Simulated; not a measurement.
# Hf2Au, r2SCAN: a self-consistent calculation at fixed positions

Program: an electronic-structure code (development build), plane waves with its own PAW datasets. The cell is strained, with displaced atoms. It was generated, and needn't be a real material.

## Input

Lengths are in Å, energies in eV and positions fractional. Keys for the starting density, mixing and convergence are left out.

```yaml
crystal:
  lattice:
    - [0.029195, 3.191047, 0.01809]
    - [3.257774, 0.029195, -0.097807]
    - [1.81915, 1.57763, -5.74682]
  atoms:
    - { symbol: Hf, position: [0.287936, 0.352564, 0.293557] }
    - { symbol: Hf, position: [0.643703, 0.727221, 0.72628] }
    - { symbol: Au, position: [0.87822, 0.017153, 0.00458] }
kpoints:
  mp_grid: { grid: [6, 6, 3], shift: [0.5, 0.5, 0.5] }
magnetization:
  spin_polarized: false
scf:
  occupations: { method: fermi_dirac, width: 0.0374 }
  lower_state_search: "off"
hamiltonian:
  pseudopotentials: { kind: paw }
  xc: r2scan
basis:
  ecutwfc: 500
```

## Result

- Free energy: -44629.4865 eV per cell, -14876.4955 eV per atom (its zero depends on the PAW datasets)
- Energy extrapolated to zero smearing: -44629.4816 eV per cell
- Valence electrons: 71
- k-points at the start of the run: 54
- Spin: not polarised

Electrons near each atom are the smooth valence density's integral over a sphere (radii in Å: Hf 1.40, Au 1.40). The spheres may overlap, only waves up to 11 Å⁻¹ are summed, and the values aren't ionic charges.

| Atom | Electrons |
|---|---|
| Hf 1 | 24.00 |
| Hf 2 | 24.11 |
| Au 3 | 18.35 |

Long-wave Fourier components of the smooth valence density, as the integral over the cell of the density times exp(-iG·r), in electrons:

| h k l | d, Å | Re | Im |
|---|---|---|---|
| 0 0 1 | 5.699 | 6.77 | 0.13 |
| 0 1 1 | 3.179 | -16.0 | 7.46 |
| 1 0 0 | 3.082 | -6.47 | 5.07 |
| 0 1 0 | 3.079 | -1.18 | 2.10 |
| 1 0 1 | 3.063 | -18.6 | 3.87 |
| 0 0 2 | 2.849 | -19.2 | 3.17 |
| 0 1 2 | 2.549 | 30.6 | -9.83 |
| 1 0 -1 | 2.458 | 34.4 | 14.7 |
| 1 0 2 | 2.429 | 29.5 | 8.14 |
| 0 1 -1 | 2.400 | 37.3 | -6.09 |
| 1 1 1 | 2.299 | 31.4 | 2.71 |
| 1 -1 0 | 2.257 | 30.0 | 18.8 |
| 1 1 2 | 2.158 | 14.3 | 3.23 |
| 1 -1 -1 | 2.136 | 1.43 | 4.11 |

This state isn't known to be the ground state.
